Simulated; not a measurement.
# LaPd2Si2, r2SCAN: a self-consistent calculation at fixed positions

Program: an electronic-structure code (development build), plane waves with its own PAW datasets. The cell is strained, with displaced atoms. It was generated, and needn't be a real material.

## Input

Lengths are in Å, energies in eV and positions fractional. Keys for the starting density, mixing and convergence are left out.

```yaml
crystal:
  lattice:
    - [0.000456, 4.303489, 0.000148]
    - [4.307334, 0.000456, -0.000828]
    - [2.154849, 2.151802, -4.966939]
  atoms:
    - { symbol: La, position: [0.078814, 0.029696, 0.937415] }
    - { symbol: Pd, position: [0.727662, 0.320894, 0.505037] }
    - { symbol: Pd, position: [0.276955, 0.714236, 0.530167] }
    - { symbol: Si, position: [0.46911, 0.306473, 0.246088] }
    - { symbol: Si, position: [0.603752, 0.684558, 0.709216] }
kpoints:
  mp_grid: { grid: [5, 5, 4], shift: [0.5, 0.0, 0.0] }
magnetization:
  spin_polarized: false
scf:
  occupations: { method: fermi_dirac, width: 0.0609 }
  lower_state_search: "off"
hamiltonian:
  pseudopotentials: { kind: paw }
  xc: r2scan
basis:
  ecutwfc: 500
```

## Result

- Free energy: -21516.1242 eV per cell, -4303.2248 eV per atom (its zero depends on the PAW datasets)
- Energy extrapolated to zero smearing: -21516.1044 eV per cell
- Valence electrons: 55
- k-points at the start of the run: 51
- Spin: not polarised

Electrons near each atom are the smooth valence density's integral over a sphere (radii in Å: La 1.40, Pd 1.40, Si 1.40). The spheres may overlap, only waves up to 11 Å⁻¹ are summed, and the values aren't ionic charges.

| Atom | Electrons |
|---|---|
| La 1 | 8.28 |
| Pd 2 | 17.80 |
| Pd 3 | 17.85 |
| Si 4 | 3.56 |
| Si 5 | 4.32 |

Long-wave Fourier components of the smooth valence density, as the integral over the cell of the density times exp(-iG·r), in electrons:

| h k l | d, Å | Re | Im |
|---|---|---|---|
| 0 0 1 | 4.967 | -24.0 | 6.11 |
| 0 1 1 | 3.952 | 9.24 | -0.91 |
| 0 1 0 | 3.951 | -4.78 | -0.12 |
| 1 0 0 | 3.949 | -2.63 | -1.95 |
| 1 0 1 | 3.949 | 11.1 | -1.32 |
| 1 1 1 | 3.045 | -16.8 | 4.25 |
| 1 -1 0 | 3.044 | -15.3 | -3.63 |
| 0 1 2 | 2.626 | -0.20 | 3.13 |
| 0 1 -1 | 2.625 | 12.2 | -1.80 |
| 1 0 -1 | 2.624 | 4.09 | -2.40 |
| 1 0 2 | 2.624 | -2.02 | 2.48 |
| 1 1 2 | 2.596 | 22.0 | -6.67 |
| 1 -1 -1 | 2.596 | 21.3 | 1.68 |
| 1 1 0 | 2.595 | 22.3 | -4.43 |

This state isn't known to be the ground state.
